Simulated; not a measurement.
# HSnGaCa, PBE: a self-consistent calculation at fixed positions

Program: an electronic-structure code (development build), plane waves with its own PAW datasets. The cell matches entry 4124019 of the Crystallography Open Database, at 0.986 times its volume per atom.

## Input

Lengths are in Å, energies in eV and positions fractional. Keys for the starting density, mixing and convergence are left out.

```yaml
crystal:
  lattice:
    - [2.182225, 3.779721, 0.0]
    - [-2.182225, 3.779721, 0.0]
    - [0.0, 0.0, 4.944394]
  atoms:
    - { symbol: H, position: [0.6667, 0.6666, 0.964] }
    - { symbol: Sn, position: [0.3333, 0.3334, 0.4465] }
    - { symbol: Ga, position: [0.6667, 0.6666, 0.6164] }
    - { symbol: Ca, position: [0.0, 0.0, 0.0] }
kpoints:
  mp_grid: { grid: [5, 5, 4], shift: [0.0, 0.0, 0.5] }
magnetization:
  spin_polarized: false
scf:
  occupations: { method: fermi_dirac }
  lower_state_search: "off"
hamiltonian:
  pseudopotentials: { kind: paw }
  xc: pbe
basis:
  ecutwfc: 420
```

## Result

- Free energy: -11641.4141 eV per cell, -2910.3535 eV per atom (its zero depends on the PAW datasets)
- Energy extrapolated to zero smearing: -11641.4108 eV per cell
- Valence electrons: 38
- k-points at the start of the run: 30
- Spin: not polarised

Electrons near each atom are the smooth valence density's integral over a sphere (radii in Å: H 0.66, Sn 1.40, Ga 1.40, Ca 1.40). The spheres may overlap, only waves up to 11 Å⁻¹ are summed, and the values aren't ionic charges.

| Atom | Electrons |
|---|---|
| H 1 | 0.65 |
| Sn 2 | 12.42 |
| Ga 3 | 12.24 |
| Ca 4 | 8.39 |

Long-wave Fourier components of the smooth valence density, as its integral over the cell times exp(-iG·r), in electrons:

| h k l | d, Å | Re | Im |
|---|---|---|---|
| 0 0 1 | 4.944 | -10.4 | 3.94 |
| 0 1 0 | 3.780 | -3.82 | 1.03 |
| 1 0 0 | 3.780 | -3.81 | 1.03 |
| 1 1 0 | 3.780 | -3.81 | -1.03 |
| 0 1 1 | 3.003 | 4.72 | -0.34 |
| 0 1 -1 | 3.003 | 20.2 | 3.14 |
| 1 0 1 | 3.003 | 4.70 | -0.34 |
| 1 0 -1 | 3.003 | 20.2 | 3.14 |
| 1 1 1 | 3.003 | 20.2 | -3.14 |
| 1 1 -1 | 3.003 | 4.70 | 0.34 |
| 0 0 2 | 2.472 | 11.4 | -3.63 |
| 1 2 0 | 2.182 | 17.7 | 0.00 |
| 1 -1 0 | 2.182 | 17.7 | 0.00 |
| 2 1 0 | 2.182 | 17.7 | 0.00 |

This state isn't known to be the ground state.
